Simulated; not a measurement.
# Cl6Ir2, r2SCAN: a self-consistent calculation at fixed positions

Program: an electronic-structure code (development build), plane waves with its own PAW datasets. The cell is a known structure type with other elements put in, at an estimated volume. It was generated, and needn't be a real material.

## Input

Lengths are in Å, energies in eV and positions fractional. Keys for the starting density, mixing and convergence are left out.

```yaml
crystal:
  lattice:
    - [6.130681, 0.0, 0.0]
    - [-3.065341, 5.30933, 0.0]
    - [0.0, 0.0, 5.658243]
  atoms:
    - { symbol: Cl, position: [0.31, 0.0, 0.25] }
    - { symbol: Cl, position: [0.31, 0.31, 0.75] }
    - { symbol: Cl, position: [0.0, 0.31, 0.25] }
    - { symbol: Cl, position: [0.69, 0.0, 0.75] }
    - { symbol: Cl, position: [0.69, 0.69, 0.25] }
    - { symbol: Cl, position: [0.0, 0.69, 0.75] }
    - { symbol: Ir, position: [0.0, 0.0, 0.0] }
    - { symbol: Ir, position: [0.0, 0.0, 0.5] }
kpoints:
  mp_grid: { grid: [4, 4, 3], shift: [0.0, 0.0, 0.5] }
magnetization:
  spin_polarized: false
scf:
  occupations: { method: methfessel_paxton, width: 0.0232 }
  lower_state_search: "off"
hamiltonian:
  pseudopotentials: { kind: paw }
  xc: r2scan
basis:
  ecutwfc: 500
```

## Result

- Free energy: -30403.1063 eV per cell, -3800.3883 eV per atom (its zero depends on the PAW datasets)
- Energy extrapolated to zero smearing: -30403.1063 eV per cell
- Valence electrons: 76
- k-points at the start of the run: 8
- Spin: not polarised

Electrons near each atom are the smooth valence density's integral over a sphere (radii in Å: Cl 1.28, Ir 1.40). The spheres may overlap, only waves up to 11 Å⁻¹ are summed, and the values aren't ionic charges.

| Atom | Electrons |
|---|---|
| Cl 1 | 6.28 |
| Cl 2 | 6.28 |
| Cl 3 | 6.28 |
| Cl 4 | 6.28 |
| Cl 5 | 6.28 |
| Cl 6 | 6.28 |
| Ir 7 | 16.12 |
| Ir 8 | 16.12 |

Long-wave Fourier components of the smooth valence density, as the integral over the cell of the density times exp(-iG·r), in electrons:

| h k l | d, Å | Re | Im |
|---|---|---|---|
| 0 1 0 | 5.309 | 30.9 | 0.00 |
| 1 0 0 | 5.309 | 30.9 | 0.00 |
| 1 -1 0 | 5.309 | 30.9 | 0.00 |
| 1 1 0 | 3.065 | 9.90 | 0.00 |
| 1 -2 0 | 3.065 | 9.90 | 0.00 |
| 2 -1 0 | 3.065 | 9.90 | 0.00 |
| 0 0 2 | 2.829 | -0.56 | 0.00 |
| 2 -1 1 | 2.695 | 14.7 | 0.00 |
| 2 -1 -1 | 2.695 | -14.7 | 0.00 |
| 1 1 1 | 2.695 | -14.7 | 0.00 |
| 1 1 -1 | 2.695 | 14.7 | 0.00 |
| 1 -2 1 | 2.695 | -14.7 | 0.00 |
| 1 -2 -1 | 2.695 | 14.7 | 0.00 |
| 0 2 0 | 2.655 | 14.4 | 0.00 |

This state isn't known to be the ground state.
